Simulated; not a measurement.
# Sr2In2S4O2, a composed functional: a self-consistent calculation at fixed positions

Program: an electronic-structure code (development build), plane waves with its own PAW datasets. The cell is a known structure type with other elements put in, at an estimated volume, with no exact symmetry. It was generated, and needn't be a real material.

## Input

Lengths are in Å, energies in eV and positions fractional. Keys for the starting density, mixing and convergence are left out.

```yaml
crystal:
  lattice:
    - [4.12126075, -0.00875429, 0.01691633]
    - [-0.00875726, 3.95585465, -0.02863486]
    - [0.0539446, -0.09128135, 13.29942075]
  atoms:
    - { symbol: Sr, position: [0.272137, 0.263872, 0.100766] }
    - { symbol: Sr, position: [0.711939, 0.754083, 0.917383] }
    - { symbol: In, position: [0.202187, 0.278949, 0.598232] }
    - { symbol: In, position: [0.796244, 0.75314, 0.384446] }
    - { symbol: S, position: [0.194689, 0.224857, 0.397552] }
    - { symbol: S, position: [0.721134, 0.809746, 0.587265] }
    - { symbol: S, position: [0.312352, 0.274315, 0.79516] }
    - { symbol: S, position: [0.704431, 0.798357, 0.197784] }
    - { symbol: O, position: [0.701075, 0.221635, 0.992383] }
    - { symbol: O, position: [0.280442, 0.767048, 0.989667] }
kpoints:
  mp_grid: { grid: [5, 5, 2], shift: [0.0, 0.0, 0.5] }
magnetization:
  spin_polarized: false
scf:
  occupations: { method: fermi_dirac, width: 0.0142 }
  lower_state_search: "off"
hamiltonian:
  pseudopotentials: { kind: paw }
  xc: { exchange: rpw86, correlation: none }
basis:
  ecutwfc: 420
```

## Result

- Free energy: -22941.8219 eV per cell, -2294.1822 eV per atom (its zero depends on the PAW datasets)
- Energy extrapolated to zero smearing: -22941.8170 eV per cell
- Valence electrons: 82
- k-points at the start of the run: 25
- Spin: not polarised

Electrons near each atom are the smooth valence density's integral over a sphere (radii in Å: Sr 1.40, In 1.40, S 1.32, O 0.95). The spheres may overlap, only waves up to 11 Å⁻¹ are summed, and the values aren't ionic charges.

| Atom | Electrons |
|---|---|
| Sr 1 | 8.16 |
| Sr 2 | 8.54 |
| In 3 | 11.27 |
| In 4 | 11.38 |
| S 5 | 5.34 |
| S 6 | 5.26 |
| S 7 | 5.07 |
| S 8 | 5.26 |
| O 9 | 5.61 |
| O 10 | 5.61 |

Long-wave Fourier components of the smooth valence density, as its integral over the cell times exp(-iG·r), in electrons:

| h k l | d, Å | Re | Im |
|---|---|---|---|
| 0 0 1 | 13.298 | 2.23 | -1.67 |
| 0 0 2 | 6.649 | 18.4 | 1.11 |
| 0 0 3 | 4.433 | 11.8 | 3.42 |
| 1 0 0 | 4.121 | -1.48 | 0.23 |
| 0 1 0 | 3.955 | 2.17 | -0.01 |
| 1 0 1 | 3.946 | -2.71 | -1.39 |
| 1 0 -1 | 3.927 | -16.9 | 2.59 |
| 0 1 -1 | 3.806 | -6.34 | 2.92 |
| 0 1 1 | 3.777 | 8.16 | -0.72 |
| 1 0 2 | 3.516 | -16.1 | 0.88 |
| 1 0 -2 | 3.490 | 15.6 | -1.03 |
| 0 1 -2 | 3.421 | 17.8 | -0.77 |
| 0 1 2 | 3.379 | -15.4 | 1.00 |
| 0 0 4 | 3.325 | -13.9 | 0.07 |

This state isn't known to be the ground state.
